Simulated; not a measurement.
# DyTe, LDA +U with spin-orbit coupling: a self-consistent calculation at fixed positions

Program: an electronic-structure code (development build), plane waves with its own PAW datasets. The cell is a known structure type with other elements put in, at an estimated volume, with no exact symmetry. It was generated, and needn't be a real material.

## Input

Lengths are in Å, energies in eV and positions fractional. Keys for the starting density, mixing and convergence are left out.

```yaml
crystal:
  lattice:
    - [0.0, 3.16429639, 3.16429639]
    - [3.16429639, 0.0, 3.16429639]
    - [3.16429639, 3.16429639, 0.0]
  atoms:
    - { symbol: Dy, position: [0.99092761, 0.980182674, 0.010622284] }
    - { symbol: Te, position: [0.525403481, 0.483258824, 0.545858914] }
kpoints:
  mp_grid: { grid: [5, 5, 5], shift: [0.0, 0.0, 0.0] }
magnetization:
  noncollinear: true
  spin_orbit: true
scf:
  occupations: { method: fermi_dirac, width: 0.0387 }
hamiltonian:
  pseudopotentials: { kind: paw_fr }
  xc: lda
  hubbard:
    projectors: all-electron-ortho-atomic
    sites: [{ species: Dy, l: f, u_eff: 6.89 }]
basis:
  ecutwfc: 420
```

## Result

- Free energy: -17231.7049 eV per cell, -8615.8525 eV per atom (its zero depends on the PAW datasets)
- Energy extrapolated to zero smearing: -17231.7049 eV per cell
- Valence electrons: 36
- k-points at the start of the run: 63
- Spin: spinor wavefunctions, with every site's spin moment under 0.01 μB

Electrons near each atom are the smooth valence density's integral over a sphere (radii in Å: Dy 1.40, Te 1.40). The spheres may overlap, only waves up to 11 Å⁻¹ are summed, and the values aren't ionic charges.

| Atom | Electrons |
|---|---|
| Dy 1 | 17.97 |
| Te 2 | 14.30 |

Eigenvalues of the Hubbard occupation matrices (spin and orbital together):

- Dy 1 4f: 0.00 0.00 0.00 0.00 0.99 0.99 0.99 0.99 0.99 0.99 0.99 0.99 1.00 1.00

Long-wave Fourier components of the smooth valence density, as its integral over the cell times exp(-iG·r), in electrons:

| h k l | d, Å | Re | Im |
|---|---|---|---|
| 0 1 0 | 3.654 | 3.33 | 0.63 |
| 1 0 0 | 3.654 | 3.50 | 2.59 |
| 1 1 1 | 3.654 | 3.93 | 5.38 |
| 0 0 1 | 3.654 | 3.81 | 2.19 |
| 0 1 1 | 3.164 | 23.0 | -1.04 |
| 1 0 1 | 3.164 | 22.2 | -4.42 |
| 1 1 0 | 3.164 | 22.9 | 1.85 |
| 1 1 2 | 2.237 | 15.6 | -3.58 |
| 1 2 1 | 2.237 | 16.4 | 0.75 |
| 1 -1 0 | 2.237 | 16.6 | -2.47 |
| 2 1 1 | 2.237 | 15.9 | -1.60 |
| 0 1 -1 | 2.237 | 16.2 | 4.54 |
| 1 0 -1 | 2.237 | 16.8 | 2.12 |
| 0 2 1 | 1.908 | 2.64 | 1.93 |

A later search on this cell and these settings reached a lower state, so the state above isn't the ground state. An open f shell has many self-consistent states, and a run often ends in a higher one.
